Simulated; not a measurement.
# MgCN2, PBE: a self-consistent calculation at fixed positions

Program: an electronic-structure code (development build), plane waves with its own PAW datasets. The cell is a known structure type with other elements put in, then strained and with its atoms displaced. It was generated, and needn't be a real material.

## Input

Lengths are in Å, energies in eV and positions fractional. Keys for the starting density, mixing and convergence are left out.

```yaml
crystal:
  lattice:
    - [3.474858, -0.085113, 0.021607]
    - [-1.811139, 3.034505, -0.080861]
    - [-1.73123, 0.924676, 4.955129]
  atoms:
    - { symbol: Mg, position: [0.005795, 0.976808, 0.999475] }
    - { symbol: C, position: [0.499115, 0.529888, 0.499035] }
    - { symbol: "N", position: [0.597395, 0.455469, 0.759065] }
    - { symbol: "N", position: [0.443692, 0.594956, 0.235892] }
kpoints:
  mp_grid: { grid: [6, 6, 4], shift: [0.0, 0.5, 0.5] }
magnetization:
  spin_polarized: false
scf:
  occupations: { method: fermi_dirac }
  lower_state_search: "off"
hamiltonian:
  pseudopotentials: { kind: paw }
  xc: pbe
basis:
  ecutwfc: 420
```

## Result

- Free energy: -2944.4946 eV per cell, -736.1236 eV per atom (its zero depends on the PAW datasets)
- Energy extrapolated to zero smearing: -2944.4946 eV per cell
- Valence electrons: 24
- k-points at the start of the run: 72
- Spin: not polarised

Electrons near each atom are the smooth valence density's integral over a sphere (radii in Å: Mg 1.40, C 1.06, N 1.02). The spheres may overlap, only waves up to 11 Å⁻¹ are summed, and the values aren't ionic charges.

| Atom | Electrons |
|---|---|
| Mg 1 | 9.00 |
| C 2 | 4.69 |
| N 3 | 5.20 |
| N 4 | 5.15 |

Long-wave Fourier components of the smooth valence density, as the integral over the cell of the density times exp(-iG·r), in electrons:

| h k l | d, Å | Re | Im |
|---|---|---|---|
| 0 0 1 | 4.985 | 5.99 | 0.01 |
| 1 -1 -1 | 2.985 | -0.29 | -1.77 |
| 0 1 0 | 2.955 | -1.22 | 2.41 |
| 1 0 0 | 2.877 | -0.93 | 0.51 |
| 1 -1 0 | 2.871 | 12.8 | -0.78 |
| 1 0 -1 | 2.749 | 11.2 | -0.64 |
| 0 1 1 | 2.731 | 10.7 | 0.35 |
| 0 0 2 | 2.493 | 2.38 | -0.13 |
| 0 1 -1 | 2.388 | 5.20 | 1.11 |
| 1 -1 -2 | 2.334 | 3.84 | -0.94 |
| 1 0 1 | 2.296 | 4.98 | 0.10 |
| 1 -1 1 | 2.178 | 8.74 | -1.14 |
| 1 0 -2 | 2.111 | 8.97 | -0.94 |
| 0 1 2 | 2.067 | 8.82 | 0.57 |

This state isn't known to be the ground state.
